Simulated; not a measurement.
# Sr2LiO6B2, r2SCAN: a self-consistent calculation at fixed positions

Program: an electronic-structure code (development build), plane waves with its own PAW datasets. The cell is a known structure type with other elements put in, then strained and with its atoms displaced. It was generated, and needn't be a real material.

## Input

Lengths are in Å, energies in eV and positions fractional. Keys for the starting density, mixing and convergence are left out.

```yaml
crystal:
  lattice:
    - [0.03557, 4.944102, -0.053648]
    - [4.451646, -2.44086, 0.064112]
    - [2.851123, 0.07589, -5.429119]
  atoms:
    - { symbol: Sr, position: [0.2845, 0.581691, 0.178514] }
    - { symbol: Sr, position: [0.706068, 0.424105, 0.823507] }
    - { symbol: Li, position: [0.485862, 0.996618, 0.50025] }
    - { symbol: O, position: [0.740282, 0.955324, 0.763529] }
    - { symbol: O, position: [0.78966, 0.042346, 0.232336] }
    - { symbol: O, position: [0.267014, 0.048854, 0.230101] }
    - { symbol: O, position: [0.224809, 0.961339, 0.762553] }
    - { symbol: O, position: [0.229569, 0.452485, 0.666849] }
    - { symbol: O, position: [0.775092, 0.546189, 0.338229] }
    - { symbol: B, position: [0.0701, 0.112679, 0.74718] }
    - { symbol: B, position: [0.923912, 0.86668, 0.266883] }
kpoints:
  mp_grid: { grid: [4, 5, 4], shift: [0.5, 0.5, 0.0] }
magnetization:
  spin_polarized: false
scf:
  occupations: { method: fermi_dirac }
  lower_state_search: "off"
hamiltonian:
  pseudopotentials: { kind: paw }
  xc: r2scan
basis:
  ecutwfc: 500
```

## Result

- Free energy: -11053.2974 eV per cell, -1004.8452 eV per atom (its zero depends on the PAW datasets)
- Energy extrapolated to zero smearing: -11053.2222 eV per cell
- Valence electrons: 65
- k-points at the start of the run: 40
- Spin: not polarised

Electrons near each atom are the smooth valence density's integral over a sphere (radii in Å: Sr 1.40, Li 1.40, O 0.95, B 1.15). The spheres may overlap, only waves up to 11 Å⁻¹ are summed, and the values aren't ionic charges.

| Atom | Electrons |
|---|---|
| Sr 1 | 8.09 |
| Sr 2 | 8.09 |
| Li 3 | 3.55 |
| O 4 | 5.84 |
| O 5 | 5.94 |
| O 6 | 5.81 |
| O 7 | 5.96 |
| O 8 | 5.85 |
| O 9 | 5.94 |
| B 10 | 5.68 |
| B 11 | 5.86 |

Long-wave Fourier components of the smooth valence density, as its integral over the cell times exp(-iG·r), in electrons:

| h k l | d, Å | Re | Im |
|---|---|---|---|
| 0 0 1 | 5.452 | 0.32 | 0.11 |
| 0 1 1 | 4.274 | 4.83 | -0.11 |
| 1 0 0 | 4.203 | 0.54 | -0.33 |
| 1 -1 0 | 4.192 | 1.21 | -0.50 |
| 0 1 0 | 3.974 | 3.87 | 0.11 |
| 1 0 1 | 3.847 | -0.32 | -0.65 |
| 1 -1 -1 | 3.753 | -0.67 | -0.28 |
| 1 -1 1 | 3.014 | 0.09 | 0.55 |
| 1 0 -1 | 2.975 | -0.39 | 0.48 |
| 0 1 2 | 2.969 | -7.84 | -0.71 |
| 0 0 2 | 2.726 | -26.1 | -0.20 |
| 0 1 -1 | 2.680 | -1.55 | -0.29 |
| 1 0 2 | 2.619 | -17.3 | 0.23 |
| 1 1 1 | 2.568 | 5.83 | 0.26 |

This state isn't known to be the ground state.
